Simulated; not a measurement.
# SO4Mg2, a composed functional: a self-consistent calculation at fixed positions

Program: an electronic-structure code (development build), plane waves with its own PAW datasets. The system is an isolated atom, molecule or cluster in a periodic box.

## Input

Lengths are in Å, energies in eV and positions fractional. Keys for the starting density, mixing and convergence are left out.

```yaml
crystal:
  lattice:
    - [17.060841, 0.0, 0.0]
    - [0.0, 17.060841, 0.0]
    - [0.0, 0.0, 17.060841]
  atoms:
    - { symbol: S, position: [0.5, 0.5, 0.5] }
    - { symbol: O, position: [0.5, 0.45381097, 0.429957089] }
    - { symbol: O, position: [0.5, 0.45381097, 0.570042911] }
    - { symbol: O, position: [0.569805861, 0.550594276, 0.5] }
    - { symbol: O, position: [0.430194139, 0.550594276, 0.5] }
    - { symbol: Mg, position: [0.5, 0.34019935, 0.593926555] }
    - { symbol: Mg, position: [0.5, 0.34019935, 0.406073445] }
kpoints:
  mp_grid: { grid: [1, 1, 1], shift: [0, 0, 0] }
magnetization:
  spin_polarized: false
scf:
  occupations: { method: gaussian, width: 0.0309 }
hamiltonian:
  pseudopotentials: { kind: paw }
  xc:
    exchange: hjs_pbesol
    correlation: pbesol
    exx: { coeff: 0.207, omega: 0.237 }
basis:
  ecutwfc: 420
```

## Result

- Free energy: -6963.7786 eV per cell, -994.8255 eV per atom (its zero depends on the PAW datasets)
- Valence electrons: 50
- k-points at the start of the run: 1
- Spin: not polarised

Electrons near each atom are the smooth valence density's integral over a sphere (radii in Å: S 1.32, O 0.95, Mg 1.40). The spheres may overlap, only waves up to 11 Å⁻¹ are summed, and the values aren't ionic charges.

| Atom | Electrons |
|---|---|
| S 1 | 10.74 |
| O 2 | 6.06 |
| O 3 | 6.06 |
| O 4 | 5.92 |
| O 5 | 5.92 |
| Mg 6 | 8.80 |
| Mg 7 | 8.80 |

Long-wave Fourier components of the smooth valence density, as its integral over the cell times exp(-iG·r), in electrons:

| h k l | d, Å | Re | Im |
|---|---|---|---|
| 0 0 1 | 17.061 | -45.1 | 0.00 |
| 0 1 0 | 17.061 | -39.4 | -15.4 |
| 1 0 0 | 17.061 | -48.1 | 0.00 |
| 0 1 1 | 12.064 | 36.1 | 12.3 |
| 0 1 -1 | 12.064 | 36.1 | 12.3 |
| 1 0 1 | 12.064 | 43.2 | 0.00 |
| 1 0 -1 | 12.064 | 43.2 | 0.00 |
| 1 1 0 | 12.064 | 37.6 | 15.6 |
| 1 -1 0 | 12.064 | 37.6 | -15.6 |
| 1 1 1 | 9.850 | -34.4 | -12.6 |
| 1 1 -1 | 9.850 | -34.4 | -12.6 |
| 1 -1 1 | 9.850 | -34.4 | 12.6 |
| 1 -1 -1 | 9.850 | -34.4 | 12.6 |
| 0 0 2 | 8.530 | 32.2 | 0.00 |

This state isn't known to be the ground state.
